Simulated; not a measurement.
# Th4Zn2, PBE: a self-consistent calculation at fixed positions

Program: an electronic-structure code (development build), plane waves with its own PAW datasets. The cell matches entry 2311002 of the Crystallography Open Database, at 0.990 times its volume per atom.

## Input

Lengths are in Å, energies in eV and positions fractional. Keys for the starting density, mixing and convergence are left out.

```yaml
crystal:
  lattice:
    - [0.0, 0.0, 5.621933]
    - [3.787828, -3.787828, 2.810967]
    - [3.787828, 3.787828, -2.810967]
  atoms:
    - { symbol: Th, position: [0.667, 0.5, 0.834] }
    - { symbol: Th, position: [0.167, 0.166, 0.5] }
    - { symbol: Th, position: [0.333, 0.5, 0.166] }
    - { symbol: Th, position: [0.833, 0.834, 0.5] }
    - { symbol: Zn, position: [0.25, 0.0, 0.0] }
    - { symbol: Zn, position: [0.75, 0.0, 0.0] }
kpoints:
  mp_grid: { grid: [4, 4, 4], shift: [0.0, 0.0, 0.0] }
magnetization:
  spin_polarized: false
scf:
  occupations: { method: fermi_dirac }
  lower_state_search: "off"
hamiltonian:
  pseudopotentials: { kind: paw }
  xc: pbe
basis:
  ecutwfc: 420
```

## Result

- Free energy: -59573.5779 eV per cell, -9928.9297 eV per atom (its zero depends on the PAW datasets)
- Energy extrapolated to zero smearing: -59573.4609 eV per cell
- Valence electrons: 72
- k-points at the start of the run: 13
- Spin: not polarised

Electrons near each atom are the smooth valence density's integral over a sphere (radii in Å: Th 1.40, Zn 1.40). The spheres may overlap, only waves up to 11 Å⁻¹ are summed, and the values aren't ionic charges.

| Atom | Electrons |
|---|---|
| Th 1 | 8.61 |
| Th 2 | 8.61 |
| Th 3 | 8.61 |
| Th 4 | 8.61 |
| Zn 5 | 11.42 |
| Zn 6 | 11.42 |

Long-wave Fourier components of the smooth valence density, as its integral over the cell times exp(-iG·r), in electrons:

| h k l | d, Å | Re | Im |
|---|---|---|---|
| 0 0 1 | 5.357 | 13.1 | 0.00 |
| 0 1 0 | 5.357 | 13.1 | 0.00 |
| 0 1 -1 | 3.788 | 7.52 | 0.00 |
| 0 1 1 | 3.788 | 7.52 | 0.00 |
| 1 0 1 | 2.902 | -10.4 | 0.00 |
| 1 1 1 | 2.902 | 10.4 | 0.00 |
| 1 1 -2 | 2.902 | -10.4 | 0.00 |
| 1 2 0 | 2.902 | -10.4 | 0.00 |
| 1 2 -1 | 2.902 | 10.4 | 0.00 |
| 1 -1 0 | 2.902 | 10.4 | 0.00 |
| 1 0 -2 | 2.902 | 10.4 | 0.00 |
| 1 -1 -1 | 2.902 | -10.4 | 0.00 |
| 2 1 -1 | 2.811 | -3.40 | 0.00 |
| 0 0 2 | 2.678 | 18.7 | 0.00 |

This state isn't known to be the ground state.
